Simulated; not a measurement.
# P2Hf3K3, r2SCAN: a self-consistent calculation at fixed positions

Program: an electronic-structure code (development build), plane waves with its own PAW datasets. The cell is a known structure type with other elements put in, at an estimated volume. It was generated, and needn't be a real material.

## Input

Lengths are in Å, energies in eV and positions fractional. Keys for the starting density, mixing and convergence are left out.

```yaml
crystal:
  lattice:
    - [2.945686, 5.102072, 0.0]
    - [-2.945686, 5.102072, 0.0]
    - [0.0, -3.401381, 6.842364]
  atoms:
    - { symbol: P, position: [0.7434, 0.7434, 0.2302] }
    - { symbol: P, position: [0.2566, 0.2566, 0.7698] }
    - { symbol: Hf, position: [0.5, 0.5, 0.0] }
    - { symbol: Hf, position: [0.0, 0.5, 0.0] }
    - { symbol: Hf, position: [0.5, 0.0, 0.0] }
    - { symbol: K, position: [0.5, 0.5, 0.5] }
    - { symbol: K, position: [0.0925, 0.0925, 0.2775] }
    - { symbol: K, position: [0.9075, 0.9075, 0.7225] }
kpoints:
  mp_grid: { grid: [4, 4, 3], shift: [0.5, 0.5, 0.0] }
magnetization:
  spin_polarized: false
scf:
  occupations: { method: fermi_dirac }
  lower_state_search: "off"
hamiltonian:
  pseudopotentials: { kind: paw }
  xc: r2scan
basis:
  ecutwfc: 500
```

## Result

- Free energy: -53342.7646 eV per cell, -6667.8456 eV per atom (its zero depends on the PAW datasets)
- Energy extrapolated to zero smearing: -53342.6607 eV per cell
- Valence electrons: 115
- k-points at the start of the run: 16
- Spin: not polarised

Electrons near each atom are the smooth valence density's integral over a sphere (radii in Å: P 1.39, Hf 1.40, K 1.40). The spheres may overlap, only waves up to 11 Å⁻¹ are summed, and the values aren't ionic charges.

| Atom | Electrons |
|---|---|
| P 1 | 5.19 |
| P 2 | 5.19 |
| Hf 3 | 24.41 |
| Hf 4 | 24.41 |
| Hf 5 | 24.41 |
| K 6 | 7.85 |
| K 7 | 7.91 |
| K 8 | 7.91 |

Long-wave Fourier components of the smooth valence density, as its integral over the cell times exp(-iG·r), in electrons:

| h k l | d, Å | Re | Im |
|---|---|---|---|
| 0 0 1 | 6.842 | 62.1 | 0.00 |
| 0 1 0 | 4.951 | -17.6 | 0.00 |
| 1 0 0 | 4.951 | -17.6 | 0.00 |
| 1 1 -1 | 4.951 | -17.6 | 0.00 |
| 0 1 -1 | 4.569 | -16.1 | 0.00 |
| 1 0 -1 | 4.569 | -16.1 | 0.00 |
| 1 1 0 | 4.569 | -16.1 | 0.00 |
| 0 1 1 | 3.618 | -16.5 | 0.00 |
| 1 0 1 | 3.618 | -16.5 | 0.00 |
| 1 1 -2 | 3.618 | -16.5 | 0.00 |
| 0 0 2 | 3.421 | 47.2 | 0.00 |
| 0 1 -2 | 3.199 | -34.7 | 0.00 |
| 1 0 -2 | 3.199 | -34.7 | 0.00 |
| 1 1 1 | 3.199 | -34.7 | 0.00 |

This state isn't known to be the ground state.
